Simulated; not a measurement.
# N8Sr4Pr2, LDA: a self-consistent calculation at fixed positions

Program: an electronic-structure code (development build), plane waves with its own PAW datasets. The cell is a known structure type with other elements put in, at an estimated volume. It was generated, and needn't be a real material.

## Input

Lengths are in Å, energies in eV and positions fractional. Keys for the starting density, mixing and convergence are left out.

```yaml
crystal:
  lattice:
    - [6.214283, 0.0, 0.0]
    - [0.0, 10.432702, 0.0]
    - [0.0, 0.0, 3.642657]
  atoms:
    - { symbol: "N", position: [0.355, 0.3089, 0.0] }
    - { symbol: "N", position: [0.645, 0.6911, 0.0] }
    - { symbol: "N", position: [0.855, 0.1911, 0.0] }
    - { symbol: "N", position: [0.145, 0.8089, 0.0] }
    - { symbol: Sr, position: [0.0643, 0.32083, 0.5] }
    - { symbol: Sr, position: [0.9357, 0.67917, 0.5] }
    - { symbol: Sr, position: [0.5643, 0.17917, 0.5] }
    - { symbol: Sr, position: [0.4357, 0.82083, 0.5] }
    - { symbol: Pr, position: [0.0, 0.0, 0.0] }
    - { symbol: Pr, position: [0.5, 0.5, 0.0] }
    - { symbol: "N", position: [0.2291, 0.0469, 0.5] }
    - { symbol: "N", position: [0.7709, 0.9531, 0.5] }
    - { symbol: "N", position: [0.7291, 0.4531, 0.5] }
    - { symbol: "N", position: [0.2709, 0.5469, 0.5] }
kpoints:
  mp_grid: { grid: [3, 2, 5], shift: [0.0, 0.0, 0.0] }
magnetization:
  spin_polarized: false
scf:
  occupations: { method: gaussian, width: 0.0173 }
  lower_state_search: "off"
hamiltonian:
  pseudopotentials: { kind: paw }
  xc: lda
basis:
  ecutwfc: 420
```

## Result

- Free energy: -30276.3666 eV per cell, -2162.5976 eV per atom (its zero depends on the PAW datasets)
- Energy extrapolated to zero smearing: -30276.3628 eV per cell
- Valence electrons: 106
- k-points at the start of the run: 12
- Spin: not polarised

Electrons near each atom are the smooth valence density's integral over a sphere (radii in Å: N 1.02, Sr 1.40, Pr 1.40). The spheres may overlap, only waves up to 11 Å⁻¹ are summed, and the values aren't ionic charges.

| Atom | Electrons |
|---|---|
| N 1 | 4.62 |
| N 2 | 4.62 |
| N 3 | 4.62 |
| N 4 | 4.62 |
| Sr 5 | 8.18 |
| Sr 6 | 8.18 |
| Sr 7 | 8.18 |
| Sr 8 | 8.18 |
| Pr 9 | 10.77 |
| Pr 10 | 10.77 |
| N 11 | 4.58 |
| N 12 | 4.58 |
| N 13 | 4.58 |
| N 14 | 4.58 |

Long-wave Fourier components of the smooth valence density, as its integral over the cell times exp(-iG·r), in electrons:

| h k l | d, Å | Re | Im |
|---|---|---|---|
| 1 1 0 | 5.339 | 13.7 | 0.00 |
| 1 -1 0 | 5.339 | 13.7 | 0.00 |
| 0 2 0 | 5.216 | 1.95 | 0.00 |
| 1 2 0 | 3.995 | 7.38 | 0.00 |
| 1 -2 0 | 3.995 | -7.38 | 0.00 |
| 0 0 1 | 3.643 | -8.92 | 0.00 |
| 2 0 0 | 3.107 | 8.05 | 0.00 |
| 1 3 0 | 3.035 | 21.8 | 0.00 |
| 1 -3 0 | 3.035 | 21.8 | 0.00 |
| 1 1 1 | 3.009 | 20.0 | 0.00 |
| 1 1 -1 | 3.009 | 20.0 | 0.00 |
| 1 -1 1 | 3.009 | 20.0 | 0.00 |
| 1 -1 -1 | 3.009 | 20.0 | 0.00 |
| 0 2 1 | 2.986 | 1.31 | 0.00 |

This state isn't known to be the ground state.
